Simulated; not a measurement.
# CuCrS2, a composed functional: a self-consistent calculation at fixed positions

Program: an electronic-structure code (development build), plane waves with its own PAW datasets. The cell is a crystal's, with a point defect. It was generated, and needn't be a real material.

## Input

Lengths are in Å, energies in eV and positions fractional. Keys for the starting density, mixing and convergence are left out.

```yaml
crystal:
  lattice:
    - [1.776139, 3.032013, -0.015751]
    - [-1.787607, 3.038634, 0.014075]
    - [-1.837509, 1.013338, 6.32096]
  atoms:
    - { symbol: Cu, position: [0.23145, 0.506875, 0.786107] }
    - { symbol: Cr, position: [0.844405, 0.290082, 0.585356] }
    - { symbol: S, position: [0.148476, 0.721933, 0.392491] }
    - { symbol: S, position: [0.007725, 0.999591, 0.992627] }
kpoints:
  mp_grid: { grid: [6, 6, 3], shift: [0.5, 0.5, 0.0] }
magnetization:
  spin_polarized: false
scf:
  occupations: { method: fermi_dirac }
  lower_state_search: "off"
hamiltonian:
  pseudopotentials: { kind: paw }
  xc: { exchange: r2scan, correlation: pbesol }
basis:
  ecutwfc: 500
```

## Result

- Free energy: -11838.7797 eV per cell, -2959.6949 eV per atom (its zero depends on the PAW datasets)
- Energy extrapolated to zero smearing: -11838.7152 eV per cell
- Valence electrons: 45
- k-points at the start of the run: 54
- Spin: not polarised

Electrons near each atom are the smooth valence density's integral over a sphere (radii in Å: Cu 1.40, Cr 1.40, S 1.32). The spheres may overlap, only waves up to 11 Å⁻¹ are summed, and the values aren't ionic charges.

| Atom | Electrons |
|---|---|
| Cu 1 | 18.87 |
| Cr 2 | 13.52 |
| S 3 | 5.44 |
| S 4 | 5.31 |

Long-wave Fourier components of the smooth valence density, as the integral over the cell of the density times exp(-iG·r), in electrons:

| h k l | d, Å | Re | Im |
|---|---|---|---|
| 0 0 1 | 6.306 | -5.68 | 20.8 |
| 0 0 2 | 3.153 | -5.26 | 1.07 |
| 0 1 1 | 3.045 | 7.40 | -9.05 |
| 1 0 0 | 3.021 | 11.1 | -8.90 |
| 1 1 0 | 2.997 | 9.45 | 9.25 |
| 1 0 -1 | 2.931 | -11.6 | -11.8 |
| 0 1 0 | 2.915 | -14.6 | -5.86 |
| 1 1 1 | 2.890 | -13.7 | 8.76 |
| 0 1 2 | 2.597 | 3.72 | -8.12 |
| 1 0 1 | 2.557 | 5.89 | -4.39 |
| 1 1 -1 | 2.555 | 4.91 | 5.93 |
| 1 0 -2 | 2.401 | -10.1 | 16.4 |
| 0 1 -1 | 2.371 | -3.62 | 18.6 |
| 1 1 2 | 2.367 | -6.66 | -17.8 |

This state isn't known to be the ground state. Spin polarisation was switched off, and a magnetic state may lie much lower.
